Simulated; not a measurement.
# YBr6LiCs2, BLYP: a self-consistent calculation at fixed positions

Program: an electronic-structure code (development build), plane waves with its own PAW datasets. The cell is a known structure type with other elements put in, at an estimated volume. It was generated, and needn't be a real material.

## Input

Lengths are in Å, energies in eV and positions fractional. Keys for the starting density, mixing and convergence are left out.

```yaml
crystal:
  lattice:
    - [0.0, 5.489938, 5.489938]
    - [5.489938, 0.0, 5.489938]
    - [5.489938, 5.489938, 0.0]
  atoms:
    - { symbol: "Y", position: [0.0, 0.0, 0.0] }
    - { symbol: Br, position: [0.74954, 0.25046, 0.25046] }
    - { symbol: Br, position: [0.25046, 0.74954, 0.25046] }
    - { symbol: Br, position: [0.25046, 0.74954, 0.74954] }
    - { symbol: Br, position: [0.74954, 0.25046, 0.74954] }
    - { symbol: Br, position: [0.25046, 0.25046, 0.74954] }
    - { symbol: Br, position: [0.74954, 0.74954, 0.25046] }
    - { symbol: Li, position: [0.5, 0.5, 0.5] }
    - { symbol: Cs, position: [0.25, 0.25, 0.25] }
    - { symbol: Cs, position: [0.75, 0.75, 0.75] }
kpoints:
  mp_grid: { grid: [3, 3, 3], shift: [0.0, 0.0, 0.0] }
magnetization:
  spin_polarized: false
scf:
  occupations: { method: fermi_dirac }
  lower_state_search: "off"
hamiltonian:
  pseudopotentials: { kind: paw }
  xc: blyp
basis:
  ecutwfc: 420
```

## Result

- Free energy: -32232.5337 eV per cell, -3223.2534 eV per atom (its zero depends on the PAW datasets)
- Energy extrapolated to zero smearing: -32232.5337 eV per cell
- Valence electrons: 74
- k-points at the start of the run: 4
- Spin: not polarised

Electrons near each atom are the smooth valence density's integral over a sphere (radii in Å: Y 1.40, Br 1.40, Li 1.40, Cs 1.40). The spheres may overlap, only waves up to 11 Å⁻¹ are summed, and the values aren't ionic charges.

| Atom | Electrons |
|---|---|
| Y 1 | 8.85 |
| Br 2 | 6.14 |
| Br 3 | 6.14 |
| Br 4 | 6.14 |
| Br 5 | 6.14 |
| Br 6 | 6.14 |
| Br 7 | 6.14 |
| Li 8 | 2.50 |
| Cs 9 | 6.67 |
| Cs 10 | 6.67 |

Long-wave Fourier components of the smooth valence density, as the integral over the cell of the density times exp(-iG·r), in electrons:

| h k l | d, Å | Re | Im |
|---|---|---|---|
| 0 0 1 | 6.339 | 6.24 | 0.00 |
| 0 1 0 | 6.339 | 6.24 | 0.00 |
| 1 0 0 | 6.339 | 6.24 | 0.00 |
| 1 1 1 | 6.339 | 6.24 | 0.00 |
| 0 1 1 | 5.490 | 9.15 | 0.00 |
| 1 0 1 | 5.490 | 9.15 | 0.00 |
| 1 1 0 | 5.490 | 9.15 | 0.00 |
| 1 2 1 | 3.882 | 9.17 | 0.00 |
| 2 1 1 | 3.882 | 9.17 | 0.00 |
| 0 1 -1 | 3.882 | 9.17 | 0.00 |
| 1 0 -1 | 3.882 | 9.17 | 0.00 |
| 1 1 2 | 3.882 | 9.17 | 0.00 |
| 1 -1 0 | 3.882 | 9.17 | 0.00 |
| 0 1 2 | 3.311 | 3.91 | 0.00 |

This state isn't known to be the ground state.
